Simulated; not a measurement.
# Mn2P2Sr2, PBE: a self-consistent calculation at fixed positions

Program: an electronic-structure code (development build), plane waves with its own PAW datasets. The cell is a known structure type with other elements put in, at an estimated volume. It was generated, and needn't be a real material.

## Input

Lengths are in Å, energies in eV and positions fractional. Keys for the starting density, mixing and convergence are left out.

```yaml
crystal:
  lattice:
    - [4.713481, 0.0, 0.0]
    - [0.0, 4.713481, 0.0]
    - [0.0, 0.0, 6.793662]
  atoms:
    - { symbol: Mn, position: [0.0, 0.0, 0.0] }
    - { symbol: Mn, position: [0.5, 0.5, 0.0] }
    - { symbol: P, position: [0.0, 0.5, 0.7638] }
    - { symbol: P, position: [0.5, 0.0, 0.2362] }
    - { symbol: Sr, position: [0.0, 0.0, 0.5] }
    - { symbol: Sr, position: [0.5, 0.5, 0.5] }
kpoints:
  mp_grid: { grid: [4, 4, 3], shift: [0.5, 0.5, 0.5] }
magnetization:
  spin_polarized: false
scf:
  occupations: { method: fermi_dirac }
  lower_state_search: "off"
hamiltonian:
  pseudopotentials: { kind: paw }
  xc: pbe
basis:
  ecutwfc: 420
```

## Result

- Free energy: -16393.9385 eV per cell, -2732.3231 eV per atom (its zero depends on the PAW datasets)
- Energy extrapolated to zero smearing: -16393.7154 eV per cell
- Valence electrons: 60
- k-points at the start of the run: 6
- Spin: not polarised

Electrons near each atom are the smooth valence density's integral over a sphere (radii in Å: Mn 1.40, P 1.39, Sr 1.40). The spheres may overlap, only waves up to 11 Å⁻¹ are summed, and the values aren't ionic charges.

| Atom | Electrons |
|---|---|
| Mn 1 | 13.85 |
| Mn 2 | 13.85 |
| P 3 | 4.38 |
| P 4 | 4.38 |
| Sr 5 | 8.17 |
| Sr 6 | 8.17 |

Long-wave Fourier components of the smooth valence density, as its integral over the cell times exp(-iG·r), in electrons:

| h k l | d, Å | Re | Im |
|---|---|---|---|
| 0 0 1 | 6.794 | 11.9 | 0.00 |
| 0 1 1 | 3.873 | 0.00 | -5.54 |
| 0 1 -1 | 3.873 | 0.00 | 5.54 |
| 1 0 1 | 3.873 | 0.00 | 5.54 |
| 1 0 -1 | 3.873 | 0.00 | -5.54 |
| 0 0 2 | 3.397 | 28.1 | 0.00 |
| 1 1 0 | 3.333 | 27.9 | 0.00 |
| 1 -1 0 | 3.333 | 27.9 | 0.00 |
| 1 1 1 | 2.992 | 11.2 | 0.00 |
| 1 1 -1 | 2.992 | 11.2 | 0.00 |
| 1 -1 1 | 2.992 | 11.2 | 0.00 |
| 1 -1 -1 | 2.992 | 11.2 | 0.00 |
| 0 1 2 | 2.756 | 0.00 | -0.18 |
| 0 1 -2 | 2.756 | 0.00 | 0.18 |

This state isn't known to be the ground state.
